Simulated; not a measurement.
# V2F4, r2SCAN +U: a self-consistent calculation at fixed positions

Program: an electronic-structure code (development build), plane waves with its own PAW datasets. The cell is a known structure type with other elements put in, at an estimated volume. It was generated, and needn't be a real material.

## Input

Lengths are in Å, energies in eV and positions fractional. Keys for the starting density, mixing and convergence are left out.

```yaml
crystal:
  lattice:
    - [4.82126387, 0.0, 0.0]
    - [0.0, 4.82126387, 0.0]
    - [0.0, 0.0, 3.16926589]
  atoms:
    - { symbol: V, position: [0.0, 0.0, 0.0], spin: 3.0 }
    - { symbol: V, position: [0.5, 0.5, 0.5], spin: 3.0 }
    - { symbol: F, position: [0.304, 0.304, 0.0] }
    - { symbol: F, position: [0.696, 0.696, 0.0] }
    - { symbol: F, position: [0.804, 0.196, 0.5] }
    - { symbol: F, position: [0.196, 0.804, 0.5] }
kpoints:
  mp_grid: { grid: [4, 4, 6], shift: [0.5, 0.5, 0.0] }
magnetization:
  spin_polarized: true
scf:
  occupations: { method: fermi_dirac }
hamiltonian:
  pseudopotentials: { kind: paw }
  xc: r2scan
  hubbard:
    projectors: all-electron-ortho-atomic
    sites: [{ species: V, l: d, u_eff: 4.89 }]
basis:
  ecutwfc: 500
```

## Result

- Free energy: -9077.5855 eV per cell, -1512.9309 eV per atom (its zero depends on the PAW datasets)
- Energy extrapolated to zero smearing: -9077.5855 eV per cell
- Valence electrons: 54
- k-points at the start of the run: 12
- Spin: collinear
- Total spin moment of the cell: about 6.0 μB

Electrons near each atom are the smooth valence density's integral over a sphere (radii in Å: V 1.40, F 0.96). The spheres may overlap, only waves up to 11 Å⁻¹ are summed, and the values aren't ionic charges. The spin moments are the program's own, from other spheres that don't overlap.

| Atom | Electrons | Spin moment, μB |
|---|---|---|
| V 1 | 12.24 | 2.30 |
| V 2 | 12.24 | 2.30 |
| F 3 | 6.81 | 0.03 |
| F 4 | 6.81 | 0.03 |
| F 5 | 6.81 | 0.03 |
| F 6 | 6.81 | 0.03 |

Long-wave Fourier components of the smooth valence density, as its integral over the cell times exp(-iG·r), in electrons:

| h k l | d, Å | Re | Im |
|---|---|---|---|
| 1 1 0 | 3.409 | 20.6 | 0.00 |
| 1 -1 0 | 3.409 | 20.6 | 0.00 |
| 0 1 1 | 2.648 | 8.50 | 0.00 |
| 0 1 -1 | 2.648 | 8.50 | 0.00 |
| 1 0 1 | 2.648 | 8.50 | 0.00 |
| 1 0 -1 | 2.648 | 8.50 | 0.00 |
| 0 2 0 | 2.411 | -0.67 | 0.00 |
| 2 0 0 | 2.411 | -0.67 | 0.00 |
| 1 1 1 | 2.321 | -16.5 | 0.00 |
| 1 1 -1 | 2.321 | -16.5 | 0.00 |
| 1 -1 1 | 2.321 | 16.5 | 0.00 |
| 1 -1 -1 | 2.321 | 16.5 | 0.00 |
| 1 2 0 | 2.156 | 10.3 | 0.00 |
| 1 -2 0 | 2.156 | -10.3 | 0.00 |

This state isn't known to be the ground state.
